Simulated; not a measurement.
# S6SeZr2, LC-ωPBE: a self-consistent calculation at fixed positions

Program: an electronic-structure code (development build), plane waves with its own PAW datasets. The cell is a known structure type with other elements put in, at an estimated volume. It was generated, and needn't be a real material.

## Input

Lengths are in Å, energies in eV and positions fractional. Keys for the starting density, mixing and convergence are left out.

```yaml
crystal:
  lattice:
    - [0.0, 3.389242, 0.0]
    - [6.104675, -1.694621, 0.0]
    - [-1.62897, 1.694621, -9.308141]
  atoms:
    - { symbol: S, position: [0.01129, 0.78154, 0.75896] }
    - { symbol: S, position: [0.98871, 0.21846, 0.24104] }
    - { symbol: Se, position: [0.0, 0.0, 0.0] }
    - { symbol: S, position: [0.78096, 0.68914, 0.12722] }
    - { symbol: S, position: [0.21904, 0.31086, 0.87278] }
    - { symbol: Zr, position: [0.31514, 0.92395, 0.29367] }
    - { symbol: Zr, position: [0.68486, 0.07605, 0.70633] }
    - { symbol: S, position: [0.34127, 0.22245, 0.53991] }
    - { symbol: S, position: [0.65873, 0.77755, 0.46009] }
kpoints:
  mp_grid: { grid: [4, 2, 1], shift: [0, 0, 0] }
magnetization:
  spin_polarized: false
scf:
  occupations: { method: gaussian, width: 0.1408 }
hamiltonian:
  pseudopotentials: { kind: paw }
  xc: lc_wpbe
basis:
  ecutwfc: 420
```

## Result

The hybrid ran on the mesh above. Its free energy and density were then corrected to a 6×3×2 mesh, by adding the change that a PBE run showed between the two meshes.

- Free energy: -19261.5528 eV per cell, -2140.1725 eV per atom (its zero depends on the PAW datasets)
- Valence electrons: 76
- k-points at the start of the run: 6
- Spin: not polarised

Electrons near each atom are the smooth valence density's integral over a sphere (radii in Å: S 1.32, Se 1.40, Zr 1.40). The spheres may overlap, only waves up to 11 Å⁻¹ are summed, and the values aren't ionic charges.

| Atom | Electrons |
|---|---|
| S 1 | 5.35 |
| S 2 | 5.35 |
| Se 3 | 14.94 |
| S 4 | 5.36 |
| S 5 | 5.36 |
| Zr 6 | 9.96 |
| Zr 7 | 9.96 |
| S 8 | 5.38 |
| S 9 | 5.38 |

Long-wave Fourier components of the smooth valence density, as its integral over the cell times exp(-iG·r), in electrons:

| h k l | d, Å | Re | Im |
|---|---|---|---|
| 0 0 1 | 9.308 | 6.76 | 0.00 |
| 0 1 0 | 6.013 | 31.1 | 0.00 |
| 0 1 -1 | 5.502 | -2.08 | 0.00 |
| 0 1 1 | 4.696 | 12.4 | 0.00 |
| 0 0 2 | 4.654 | -2.34 | 0.00 |
| 0 1 -2 | 4.032 | 1.64 | 0.00 |
| 0 1 2 | 3.407 | 0.04 | 0.00 |
| 1 0 0 | 3.239 | 10.0 | 0.00 |
| 1 -1 1 | 3.239 | 10.0 | 0.00 |
| 1 0 1 | 3.188 | 11.5 | 0.00 |
| 1 -1 0 | 3.188 | 11.5 | 0.00 |
| 0 0 3 | 3.103 | 10.6 | 0.00 |
| 0 2 -1 | 3.017 | 5.59 | 0.00 |
| 0 2 0 | 3.007 | 4.06 | 0.00 |

This state isn't known to be the ground state.
